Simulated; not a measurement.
# Y2Na2S4, a composed functional: a self-consistent calculation at fixed positions

Program: an electronic-structure code (development build), plane waves with its own PAW datasets. The cell is strained, with displaced atoms. It was generated, and needn't be a real material.

## Input

Lengths are in Å, energies in eV and positions fractional. Keys for the starting density, mixing and convergence are left out.

```yaml
crystal:
  lattice:
    - [6.226041, 3.425454, 0.194347]
    - [-2.114867, 3.493905, -0.053599]
    - [2.282647, 1.158012, 6.384605]
  atoms:
    - { symbol: "Y", position: [0.007518, 0.506665, 0.485242] }
    - { symbol: "Y", position: [0.498037, 0.012566, 0.51228] }
    - { symbol: Na, position: [0.02952, 0.958171, 0.988556] }
    - { symbol: Na, position: [0.500894, 0.471887, 0.976015] }
    - { symbol: S, position: [0.259808, 0.478243, 0.713569] }
    - { symbol: S, position: [0.736367, 0.974041, 0.71882] }
    - { symbol: S, position: [0.236489, 0.030539, 0.257933] }
    - { symbol: S, position: [0.704709, 0.537464, 0.276706] }
kpoints:
  mp_grid: { grid: [3, 5, 3], shift: [0.5, 0.0, 0.0] }
magnetization:
  spin_polarized: false
scf:
  occupations: { method: fermi_dirac }
  lower_state_search: "off"
hamiltonian:
  pseudopotentials: { kind: paw }
  xc:
    exchange: { pbe: { weight: 1.0, kappa: 0.888, mu: 0.2213 } }
    correlation: pbe
basis:
  ecutwfc: 420
```

## Result

- Free energy: -14302.5976 eV per cell, -1787.8247 eV per atom (its zero depends on the PAW datasets)
- Energy extrapolated to zero smearing: -14302.5976 eV per cell
- Valence electrons: 64
- k-points at the start of the run: 23
- Spin: not polarised

Electrons near each atom are the smooth valence density's integral over a sphere (radii in Å: Y 1.40, Na 1.40, S 1.32). The spheres may overlap, only waves up to 11 Å⁻¹ are summed, and the values aren't ionic charges.

| Atom | Electrons |
|---|---|
| Y 1 | 8.78 |
| Y 2 | 8.94 |
| Na 3 | 8.27 |
| Na 4 | 8.30 |
| S 5 | 5.46 |
| S 6 | 5.42 |
| S 7 | 5.41 |
| S 8 | 5.40 |

Long-wave Fourier components of the smooth valence density, as its integral over the cell times exp(-iG·r), in electrons:

| h k l | d, Å | Re | Im |
|---|---|---|---|
| 1 0 0 | 6.522 | -1.98 | -2.15 |
| 0 0 1 | 6.311 | -4.72 | 1.48 |
| 1 0 1 | 5.835 | 0.17 | -3.17 |
| 0 1 0 | 4.080 | -0.10 | 0.64 |
| 1 0 -1 | 3.838 | 0.40 | 0.33 |
| 2 0 1 | 3.521 | 1.31 | -0.81 |
| 1 -1 0 | 3.503 | 4.76 | -4.33 |
| 0 1 -1 | 3.467 | 0.21 | 0.32 |
| 1 -1 1 | 3.423 | 12.4 | -4.63 |
| 1 0 2 | 3.421 | 0.40 | -0.49 |
| 1 1 0 | 3.416 | 0.72 | 2.59 |
| 0 1 1 | 3.387 | 0.53 | 1.09 |
| 1 1 1 | 3.269 | 12.8 | 0.97 |
| 2 0 0 | 3.261 | 12.9 | -5.39 |

This state isn't known to be the ground state.
